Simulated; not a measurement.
# Fe2Ti4O10, r2SCAN: a self-consistent calculation at fixed positions

Program: an electronic-structure code (development build), plane waves with its own PAW datasets. The cell matches entry 2002318 of the Crystallography Open Database, at 0.980 times its volume per atom.

## Input

Lengths are in Å, energies in eV and positions fractional. Keys for the starting density, mixing and convergence are left out.

```yaml
crystal:
  lattice:
    - [1.86510096, 4.87230315, 0.0]
    - [1.86510096, -4.87230315, 0.0]
    - [0.0, 0.0, -10.02367626]
  atoms:
    - { symbol: Fe, position: [0.1928, 0.8072, 0.75] }
    - { symbol: Fe, position: [0.8072, 0.1928, 0.25] }
    - { symbol: Ti, position: [0.1342, 0.8658, 0.4345] }
    - { symbol: Ti, position: [0.8658, 0.1342, 0.9345] }
    - { symbol: Ti, position: [0.8658, 0.1342, 0.5655] }
    - { symbol: Ti, position: [0.1342, 0.8658, 0.0655] }
    - { symbol: O, position: [0.7838, 0.2162, 0.75] }
    - { symbol: O, position: [0.2162, 0.7838, 0.25] }
    - { symbol: O, position: [0.0456, 0.9544, 0.8864] }
    - { symbol: O, position: [0.9544, 0.0456, 0.3864] }
    - { symbol: O, position: [0.9544, 0.0456, 0.1136] }
    - { symbol: O, position: [0.0456, 0.9544, 0.6136] }
    - { symbol: O, position: [0.3148, 0.6852, 0.9388] }
    - { symbol: O, position: [0.6852, 0.3148, 0.4388] }
    - { symbol: O, position: [0.6852, 0.3148, 0.0612] }
    - { symbol: O, position: [0.3148, 0.6852, 0.5612] }
kpoints:
  mp_grid: { grid: [5, 5, 2], shift: [0.5, 0.5, 0.0] }
magnetization:
  spin_polarized: false
scf:
  occupations: { method: gaussian, width: 0.0204 }
  lower_state_search: "off"
hamiltonian:
  pseudopotentials: { kind: paw }
  xc: r2scan
basis:
  ecutwfc: 500
```

## Result

- Free energy: -24690.4417 eV per cell, -1543.1526 eV per atom (its zero depends on the PAW datasets)
- Energy extrapolated to zero smearing: -24690.4417 eV per cell
- Valence electrons: 140
- k-points at the start of the run: 18
- Spin: not polarised

Electrons near each atom are the smooth valence density's integral over a sphere (radii in Å: Fe 1.40, Ti 1.40, O 0.95). The spheres may overlap, only waves up to 11 Å⁻¹ are summed, and the values aren't ionic charges.

| Atom | Electrons |
|---|---|
| Fe 1 | 15.77 |
| Fe 2 | 15.77 |
| Ti 3 | 11.98 |
| Ti 4 | 11.98 |
| Ti 5 | 11.98 |
| Ti 6 | 11.98 |
| O 7 | 5.75 |
| O 8 | 5.75 |
| O 9 | 5.79 |
| O 10 | 5.79 |
| O 11 | 5.79 |
| O 12 | 5.79 |
| O 13 | 5.81 |
| O 14 | 5.81 |
| O 15 | 5.81 |
| O 16 | 5.81 |

Long-wave Fourier components of the smooth valence density, as its integral over the cell times exp(-iG·r), in electrons:

| h k l | d, Å | Re | Im |
|---|---|---|---|
| 0 0 2 | 5.012 | 6.13 | 0.00 |
| 1 -1 0 | 4.872 | -31.4 | 0.00 |
| 1 -1 1 | 4.382 | 0.67 | 0.00 |
| 1 -1 -1 | 4.382 | -0.67 | 0.00 |
| 1 -1 2 | 3.494 | 17.5 | 0.00 |
| 1 -1 -2 | 3.494 | 17.5 | 0.00 |
| 0 1 0 | 3.484 | 42.6 | 0.00 |
| 1 0 0 | 3.484 | 42.6 | 0.00 |
| 0 1 1 | 3.291 | -13.9 | 0.00 |
| 0 1 -1 | 3.291 | 13.9 | 0.00 |
| 1 0 1 | 3.291 | 13.9 | 0.00 |
| 1 0 -1 | 3.291 | -13.9 | 0.00 |
| 0 1 2 | 2.861 | 0.22 | 0.00 |
| 0 1 -2 | 2.861 | 0.22 | 0.00 |

This state isn't known to be the ground state.
